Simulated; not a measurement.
# Ba2B4O10Cu2, a composed functional: a self-consistent calculation at fixed positions

Program: an electronic-structure code (development build), plane waves with its own PAW datasets. The cell is disordered. It was generated, and needn't be a real material.

## Input

Lengths are in Å, energies in eV and positions fractional. Keys for the starting density, mixing and convergence are left out.

```yaml
crystal:
  lattice:
    - [6.785493, 0.067028, 0.20738]
    - [0.434963, 5.943774, -0.247151]
    - [-0.448172, 0.278118, 5.947001]
  atoms:
    - { symbol: Ba, position: [0.113413, 0.187513, 0.833568] }
    - { symbol: Ba, position: [0.513782, 0.696647, 0.858195] }
    - { symbol: B, position: [0.659661, 0.841198, 0.42518] }
    - { symbol: B, position: [0.943927, 0.746684, 0.835051] }
    - { symbol: B, position: [0.741159, 0.438576, 0.343118] }
    - { symbol: B, position: [0.937071, 0.548331, 0.118924] }
    - { symbol: O, position: [0.729676, 0.057573, 0.730508] }
    - { symbol: O, position: [0.73907, 0.301122, 0.003816] }
    - { symbol: O, position: [0.201802, 0.450308, 0.462434] }
    - { symbol: O, position: [0.866949, 0.046168, 0.473616] }
    - { symbol: O, position: [0.521518, 0.22371, 0.843663] }
    - { symbol: O, position: [0.133208, 0.18411, 0.340122] }
    - { symbol: O, position: [0.542823, 0.090172, 0.118029] }
    - { symbol: O, position: [0.800281, 0.001421, 0.061457] }
    - { symbol: O, position: [0.888125, 0.642326, 0.530659] }
    - { symbol: O, position: [0.016732, 0.930965, 0.246944] }
    - { symbol: Cu, position: [0.321504, 0.773494, 0.348743] }
    - { symbol: Cu, position: [0.485847, 0.218972, 0.466242] }
kpoints:
  mp_grid: { grid: [3, 3, 3], shift: [0.5, 0.0, 0.5] }
magnetization:
  spin_polarized: false
scf:
  occupations: { method: fermi_dirac }
  lower_state_search: "off"
hamiltonian:
  pseudopotentials: { kind: paw }
  xc: { exchange: { b88: 0.24, slater: 0.76 }, correlation: pbe }
basis:
  ecutwfc: 420
```

## Result

- Free energy: -30735.1781 eV per cell, -1707.5099 eV per atom (its zero depends on the PAW datasets)
- Energy extrapolated to zero smearing: -30735.0120 eV per cell
- Valence electrons: 130
- k-points at the start of the run: 14
- Spin: not polarised

Electrons near each atom are the smooth valence density's integral over a sphere (radii in Å: Ba 1.40, B 1.15, O 0.95, Cu 1.40). The spheres may overlap, only waves up to 11 Å⁻¹ are summed, and the values aren't ionic charges.

| Atom | Electrons |
|---|---|
| Ba 1 | 7.36 |
| Ba 2 | 7.36 |
| B 3 | 2.18 |
| B 4 | 2.17 |
| B 5 | 2.12 |
| B 6 | 2.14 |
| O 7 | 5.35 |
| O 8 | 5.36 |
| O 9 | 5.32 |
| O 10 | 5.33 |
| O 11 | 5.39 |
| O 12 | 5.29 |
| O 13 | 5.33 |
| O 14 | 5.29 |
| O 15 | 5.37 |
| O 16 | 5.31 |
| Cu 17 | 18.12 |
| Cu 18 | 18.24 |

Long-wave Fourier components of the smooth valence density, as the integral over the cell of the density times exp(-iG·r), in electrons:

| h k l | d, Å | Re | Im |
|---|---|---|---|
| 1 0 0 | 6.760 | -15.4 | 0.76 |
| 0 0 1 | 5.965 | -21.7 | -15.9 |
| 0 1 0 | 5.945 | 21.3 | -13.0 |
| 1 1 0 | 4.656 | 8.09 | 17.6 |
| 1 0 -1 | 4.574 | 21.4 | 18.1 |
| 1 0 1 | 4.377 | -8.76 | 16.5 |
| 1 -1 0 | 4.294 | -11.1 | -2.27 |
| 0 1 1 | 4.218 | 12.2 | -6.49 |
| 0 1 -1 | 4.204 | -7.46 | 5.54 |
| 1 1 -1 | 3.721 | 8.94 | 0.09 |
| 1 1 1 | 3.622 | -0.78 | -20.8 |
| 1 -1 -1 | 3.536 | 3.62 | -2.58 |
| 1 -1 1 | 3.436 | -1.26 | 16.5 |
| 2 0 0 | 3.380 | 6.78 | 8.47 |

This state isn't known to be the ground state.
